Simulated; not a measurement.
# Ge8Mo4, r2SCAN: a self-consistent calculation at fixed positions

Program: an electronic-structure code (development build), plane waves with its own PAW datasets. The cell is a slab in vacuum. It was generated, and needn't be a real material.

## Input

Lengths are in Å, energies in eV and positions fractional. Keys for the starting density, mixing and convergence are left out.

```yaml
crystal:
  lattice:
    - [6.567682, 0.0, 0.0]
    - [-0.054688, -8.877133, 0.0]
    - [0.0, 0.0, 19.08266067]
  atoms:
    - { symbol: Ge, position: [0.878951, 0.04865, 0.54808976] }
    - { symbol: Ge, position: [0.639606, 0.529869, 0.45801857] }
    - { symbol: Ge, position: [0.330526, 0.46034, 0.55456945] }
    - { symbol: Ge, position: [0.147764, 0.994244, 0.45845641] }
    - { symbol: Mo, position: [0.262019, 0.163973, 0.53451447] }
    - { symbol: Mo, position: [0.224, 0.685519, 0.45130045] }
    - { symbol: Mo, position: [0.78654, 0.365834, 0.5485782] }
    - { symbol: Mo, position: [0.774435, 0.843415, 0.45007781] }
    - { symbol: Ge, position: [0.936475, 0.637279, 0.552562] }
    - { symbol: Ge, position: [0.574822, 0.13447, 0.44543055] }
    - { symbol: Ge, position: [0.418365, 0.852713, 0.54838856] }
    - { symbol: Ge, position: [0.054006, 0.370073, 0.45262675] }
kpoints:
  mp_grid: { grid: [3, 2, 1], shift: [0.5, 0.5, 0.0] }
magnetization:
  spin_polarized: false
scf:
  occupations: { method: fermi_dirac }
  lower_state_search: "off"
hamiltonian:
  pseudopotentials: { kind: paw }
  xc: r2scan
efield:
  axis: 3
  dipole_correction: true
basis:
  ecutwfc: 500
```

## Result

- Free energy: -54278.2441 eV per cell, -4523.1870 eV per atom (its zero depends on the PAW datasets)
- Energy extrapolated to zero smearing: -54278.0454 eV per cell
- Valence electrons: 168
- k-points at the start of the run: 3
- Spin: not polarised

Electrons near each atom are the smooth valence density's integral over a sphere (radii in Å: Ge 1.40, Mo 1.40). The spheres may overlap, only waves up to 11 Å⁻¹ are summed, and the values aren't ionic charges.

| Atom | Electrons |
|---|---|
| Ge 1 | 12.84 |
| Ge 2 | 12.82 |
| Ge 3 | 12.72 |
| Ge 4 | 13.25 |
| Mo 5 | 12.65 |
| Mo 6 | 12.26 |
| Mo 7 | 12.50 |
| Mo 8 | 12.23 |
| Ge 9 | 12.80 |
| Ge 10 | 12.64 |
| Ge 11 | 12.64 |
| Ge 12 | 12.80 |

Long-wave Fourier components of the smooth valence density, as its integral over the cell times exp(-iG·r), in electrons:

| h k l | d, Å | Re | Im |
|---|---|---|---|
| 0 0 1 | 19.083 | -158 | 0.22 |
| 0 0 2 | 9.541 | 131 | -0.34 |
| 0 1 0 | 8.877 | -0.76 | -1.34 |
| 0 1 1 | 8.049 | 2.90 | -1.60 |
| 0 1 -1 | 8.049 | -1.95 | 4.50 |
| 1 0 0 | 6.568 | 9.57 | -2.85 |
| 0 1 2 | 6.499 | -4.04 | 3.56 |
| 0 1 -2 | 6.499 | 4.67 | -7.02 |
| 0 0 3 | 6.361 | -93.0 | 0.29 |
| 1 0 1 | 6.210 | -7.96 | 4.00 |
| 1 0 -1 | 6.210 | -10.3 | 1.94 |
| 1 0 2 | 5.410 | 5.77 | -5.10 |
| 1 0 -2 | 5.410 | 10.0 | -1.47 |
| 1 -1 0 | 5.295 | -1.89 | -2.76 |

This state isn't known to be the ground state.
